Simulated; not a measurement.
# Hf2Br8, a composed functional: a self-consistent calculation at fixed positions

Program: an electronic-structure code (development build), plane waves with its own PAW datasets. The cell is a known structure type with other elements put in, at an estimated volume, with no exact symmetry. It was generated, and needn't be a real material.

## Input

Lengths are in Å, energies in eV and positions fractional. Keys for the starting density, mixing and convergence are left out.

```yaml
crystal:
  lattice:
    - [6.83999075, 0.02694127, -0.05744396]
    - [0.03141184, 8.024282, -0.02223503]
    - [-2.24092385, -0.02628099, 6.56270049]
  atoms:
    - { symbol: Hf, position: [0.470465, 0.341539, 0.238938] }
    - { symbol: Hf, position: [0.521511, 0.692306, 0.748531] }
    - { symbol: Br, position: [0.228599, 0.581641, 0.992004] }
    - { symbol: Br, position: [0.725651, 0.624453, 0.498638] }
    - { symbol: Br, position: [0.718494, 0.422785, 0.984068] }
    - { symbol: Br, position: [0.270746, 0.382106, 0.515935] }
    - { symbol: Br, position: [0.224851, 0.132141, 0.051795] }
    - { symbol: Br, position: [0.780865, 0.116554, 0.499944] }
    - { symbol: Br, position: [0.780915, 0.844193, 0.978647] }
    - { symbol: Br, position: [0.22894, 0.852573, 0.505683] }
kpoints:
  mp_grid: { grid: [3, 3, 3], shift: [0.0, 0.5, 0.5] }
magnetization:
  spin_polarized: false
scf:
  occupations: { method: fermi_dirac }
  lower_state_search: "off"
hamiltonian:
  pseudopotentials: { kind: paw }
  xc:
    exchange: { pbe: { weight: 1.0, kappa: 0.707, mu: 0.2554 } }
    correlation: { pbe: { weight: 1.0, beta: 0.044 } }
basis:
  ecutwfc: 420
```

## Result

- Free energy: -54035.1526 eV per cell, -5403.5153 eV per atom (its zero depends on the PAW datasets)
- Energy extrapolated to zero smearing: -54035.1525 eV per cell
- Valence electrons: 108
- k-points at the start of the run: 14
- Spin: not polarised

Electrons near each atom are the smooth valence density's integral over a sphere (radii in Å: Hf 1.40, Br 1.40). The spheres may overlap, only waves up to 11 Å⁻¹ are summed, and the values aren't ionic charges.

| Atom | Electrons |
|---|---|
| Hf 1 | 23.65 |
| Hf 2 | 23.92 |
| Br 3 | 6.04 |
| Br 4 | 6.08 |
| Br 5 | 6.07 |
| Br 6 | 6.04 |
| Br 7 | 6.11 |
| Br 8 | 5.98 |
| Br 9 | 6.21 |
| Br 10 | 6.09 |

Long-wave Fourier components of the smooth valence density, as its integral over the cell times exp(-iG·r), in electrons:

| h k l | d, Å | Re | Im |
|---|---|---|---|
| 0 1 0 | 8.024 | -25.4 | 3.93 |
| 0 0 1 | 6.544 | 0.83 | 0.62 |
| 1 0 0 | 6.454 | -43.8 | -1.31 |
| 1 0 -1 | 5.618 | 9.07 | 0.32 |
| 0 1 -1 | 5.085 | 36.8 | -3.94 |
| 0 1 1 | 5.058 | -43.2 | 0.94 |
| 1 1 0 | 5.043 | 14.0 | -0.05 |
| 1 -1 0 | 5.015 | 31.4 | 2.95 |
| 1 1 -1 | 4.623 | -41.8 | 3.90 |
| 1 -1 -1 | 4.582 | 38.0 | 1.45 |
| 0 2 0 | 4.012 | -21.1 | 4.27 |
| 1 0 1 | 3.983 | -8.21 | -0.59 |
| 1 1 1 | 3.568 | 32.0 | -0.86 |
| 1 -1 1 | 3.567 | -28.3 | -7.58 |

This state isn't known to be the ground state.
